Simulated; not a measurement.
# Ti2N2I2, a composed functional: a self-consistent calculation at fixed positions

Program: an electronic-structure code (development build), plane waves with its own PAW datasets. The cell is a known structure type with other elements put in, then strained and with its atoms displaced. It was generated, and needn't be a real material.

## Input

Lengths are in Å, energies in eV and positions fractional. Keys for the starting density, mixing and convergence are left out.

```yaml
crystal:
  lattice:
    - [4.29217, 0.083281, -0.113183]
    - [0.071024, 3.833025, 0.010883]
    - [-0.240143, 0.027077, 8.934505]
  atoms:
    - { symbol: Ti, position: [0.006411, 0.490173, 0.078603], spin: 1.0 }
    - { symbol: Ti, position: [0.495507, 0.998447, 0.923368], spin: 1.0 }
    - { symbol: "N", position: [0.000398, 0.995266, 0.955169] }
    - { symbol: "N", position: [0.501034, 0.499971, 0.049684] }
    - { symbol: I, position: [0.989989, 0.999059, 0.330539] }
    - { symbol: I, position: [0.503538, 0.504674, 0.671914] }
kpoints:
  mp_grid: { grid: [3, 3, 1], shift: [0, 0, 0] }
magnetization:
  spin_polarized: true
scf:
  occupations: { method: cold, width: 0.0115 }
hamiltonian:
  pseudopotentials: { kind: paw }
  xc:
    exchange: pbe
    correlation: pbe
    exx: { coeff: 0.18, omega: 0.248 }
basis:
  ecutwfc: 420
```

## Result

The hybrid ran on the mesh above. Its free energy and density were then corrected to a 4×5×2 mesh, by adding the change that a PBE run showed between the two meshes.

- Free energy: -20804.1495 eV per cell, -3467.3583 eV per atom (its zero depends on the PAW datasets)
- Valence electrons: 68
- k-points at the start of the run: 5
- Spin: collinear, with every site's spin moment under 0.01 μB

Electrons near each atom are the smooth valence density's integral over a sphere (radii in Å: Ti 1.40, N 1.02, I 1.40). The spheres may overlap, only waves up to 11 Å⁻¹ are summed, and the values aren't ionic charges.

| Atom | Electrons |
|---|---|
| Ti 1 | 10.72 |
| Ti 2 | 10.71 |
| N 3 | 4.75 |
| N 4 | 4.74 |
| I 5 | 15.07 |
| I 6 | 15.07 |

Long-wave Fourier components of the smooth valence density, as its integral over the cell times exp(-iG·r), in electrons:

| h k l | d, Å | Re | Im |
|---|---|---|---|
| 0 0 1 | 8.925 | 13.6 | -0.15 |
| 0 0 2 | 4.462 | 2.87 | -0.12 |
| 1 0 0 | 4.285 | -0.02 | 0.51 |
| 1 0 -1 | 3.946 | -0.57 | 26.1 |
| 0 1 0 | 3.831 | 0.02 | 0.11 |
| 1 0 1 | 3.785 | 0.22 | -27.4 |
| 0 1 1 | 3.530 | -0.61 | -10.9 |
| 0 1 -1 | 3.511 | 0.47 | 10.0 |
| 1 0 -2 | 3.177 | 0.68 | -10.2 |
| 1 0 2 | 3.012 | -0.16 | 8.17 |
| 0 0 3 | 2.975 | 25.9 | -0.69 |
| 0 1 2 | 2.917 | 0.24 | 31.5 |
| 1 1 0 | 2.912 | 12.6 | -0.18 |
| 0 1 -2 | 2.896 | 0.79 | -31.9 |

This state isn't known to be the ground state.
